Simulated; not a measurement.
# La2I2O6, a composed functional: a self-consistent calculation at fixed positions

Program: an electronic-structure code (development build), plane waves with its own PAW datasets. The cell is a known structure type with other elements put in, at an estimated volume, with no exact symmetry. It was generated, and needn't be a real material.

## Input

Lengths are in Å, energies in eV and positions fractional. Keys for the starting density, mixing and convergence are left out.

```yaml
crystal:
  lattice:
    - [4.887088, 0.0, 0.0]
    - [-1.744521, 5.906036, 0.0]
    - [-0.00502, -0.043089, 7.749277]
  atoms:
    - { symbol: La, position: [0.9215, 0.00166, 0.7947] }
    - { symbol: La, position: [0.92336, 0.00331, 0.30214] }
    - { symbol: I, position: [0.5795, 0.30618, 0.04906] }
    - { symbol: I, position: [0.6394, 0.40551, 0.55046] }
    - { symbol: O, position: [0.95295, 0.26784, 0.04899] }
    - { symbol: O, position: [0.9294, 0.25243, 0.5498] }
    - { symbol: O, position: [0.7595, 0.60987, 0.36341] }
    - { symbol: O, position: [0.43523, 0.10617, 0.85905] }
    - { symbol: O, position: [0.43736, 0.10889, 0.23935] }
    - { symbol: O, position: [0.75513, 0.60479, 0.74305] }
kpoints:
  mp_grid: { grid: [2, 2, 2], shift: [0, 0, 0] }
magnetization:
  spin_polarized: false
scf:
  occupations: { method: fermi_dirac, width: 0.0567 }
hamiltonian:
  pseudopotentials: { kind: paw }
  xc:
    exchange: pbe
    correlation: pbe
    exx: [{ coeff: 0.246, omega: 0.416 }, { coeff: 0.061 }]
basis:
  ecutwfc: 420
```

## Result

The hybrid ran on the mesh above. Its free energy and density were then corrected to a 4×3×3 mesh, by adding the change that a PBE run showed between the two meshes.

- Free energy: -30939.0679 eV per cell, -3093.9068 eV per atom (its zero depends on the PAW datasets)
- Valence electrons: 92
- k-points at the start of the run: 8
- Spin: not polarised

Electrons near each atom are the smooth valence density's integral over a sphere (radii in Å: La 1.40, I 1.40, O 0.95). The spheres may overlap, only waves up to 11 Å⁻¹ are summed, and the values aren't ionic charges.

| Atom | Electrons |
|---|---|
| La 1 | 8.13 |
| La 2 | 8.13 |
| I 3 | 15.62 |
| I 4 | 15.58 |
| O 5 | 5.72 |
| O 6 | 5.75 |
| O 7 | 5.71 |
| O 8 | 5.72 |
| O 9 | 5.72 |
| O 10 | 5.71 |

Long-wave Fourier components of the smooth valence density, as its integral over the cell times exp(-iG·r), in electrons:

| h k l | d, Å | Re | Im |
|---|---|---|---|
| 0 0 1 | 7.749 | -0.35 | 0.40 |
| 0 1 0 | 5.906 | -1.67 | -32.9 |
| 0 1 -1 | 4.710 | 13.9 | -5.70 |
| 1 0 0 | 4.687 | -7.27 | 33.0 |
| 0 1 1 | 4.685 | 7.96 | -13.1 |
| 1 -1 0 | 4.314 | 7.48 | -27.1 |
| 1 0 -1 | 4.014 | -3.14 | -10.8 |
| 1 0 1 | 4.006 | -9.27 | -7.21 |
| 0 0 2 | 3.875 | 6.57 | -4.58 |
| 1 -1 1 | 3.773 | -6.41 | 1.88 |
| 1 -1 -1 | 3.766 | -6.58 | -2.30 |
| 1 1 0 | 3.250 | 13.4 | -5.25 |
| 0 1 -2 | 3.248 | -3.06 | -33.0 |
| 0 1 2 | 3.231 | -32.9 | -7.64 |

This state isn't known to be the ground state.
